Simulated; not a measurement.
# CdIn2Te4, a composed functional: a self-consistent calculation at fixed positions

Program: an electronic-structure code (development build), plane waves with its own PAW datasets. The cell matches entry 1537379 of the Crystallography Open Database, at 1.018 times its volume per atom.

## Input

Lengths are in Å, energies in eV and positions fractional. Keys for the starting density, mixing and convergence are left out.

```yaml
crystal:
  lattice:
    - [0.0, 6.242633, 0.0]
    - [6.242633, 0.0, 0.0]
    - [3.121316, 3.121316, -6.238106]
  atoms:
    - { symbol: Cd, position: [0.0, 0.0, 0.0] }
    - { symbol: In, position: [0.5, 0.5, 0.0] }
    - { symbol: In, position: [0.75, 0.25, 0.5] }
    - { symbol: Te, position: [0.37, 0.39, 0.74] }
    - { symbol: Te, position: [0.61, 0.11, 0.26] }
    - { symbol: Te, position: [0.89, 0.87, 0.74] }
    - { symbol: Te, position: [0.13, 0.63, 0.26] }
kpoints:
  mp_grid: { grid: [3, 3, 3], shift: [0.0, 0.0, 0.0] }
magnetization:
  spin_polarized: false
scf:
  occupations: { method: cold, width: 0.0238 }
  lower_state_search: "off"
hamiltonian:
  pseudopotentials: { kind: paw }
  xc: { exchange: r2scan, correlation: pbesol }
basis:
  ecutwfc: 500
```

## Result

- Free energy: -47539.5001 eV per cell, -6791.3572 eV per atom (its zero depends on the PAW datasets)
- Energy extrapolated to zero smearing: -47539.5001 eV per cell
- Valence electrons: 110
- k-points at the start of the run: 6
- Spin: not polarised

Electrons near each atom are the smooth valence density's integral over a sphere (radii in Å: Cd 1.40, In 1.40, Te 1.40). The spheres may overlap, only waves up to 11 Å⁻¹ are summed, and the values aren't ionic charges.

| Atom | Electrons |
|---|---|
| Cd 1 | 18.80 |
| In 2 | 11.48 |
| In 3 | 11.49 |
| Te 4 | 14.21 |
| Te 5 | 14.21 |
| Te 6 | 14.21 |
| Te 7 | 14.21 |

Long-wave Fourier components of the smooth valence density, as its integral over the cell times exp(-iG·r), in electrons:

| h k l | d, Å | Re | Im |
|---|---|---|---|
| 0 0 1 | 6.238 | 14.4 | 0.00 |
| 0 1 0 | 5.583 | 6.79 | -8.18 |
| 0 1 1 | 5.583 | 6.79 | 8.18 |
| 1 0 0 | 5.583 | 6.79 | 8.18 |
| 1 0 1 | 5.583 | 6.79 | -8.18 |
| 1 1 1 | 4.414 | 16.0 | 0.00 |
| 1 -1 0 | 4.414 | 16.0 | 0.00 |
| 1 1 0 | 3.603 | 32.3 | 43.2 |
| 1 1 2 | 3.603 | 32.3 | -43.2 |
| 1 -1 1 | 3.603 | 32.3 | 43.2 |
| 1 -1 -1 | 3.603 | 32.3 | -43.2 |
| 0 1 2 | 3.461 | 6.28 | -9.94 |
| 0 1 -1 | 3.461 | 6.28 | 9.94 |
| 1 0 2 | 3.461 | 6.28 | 9.94 |

This state isn't known to be the ground state.
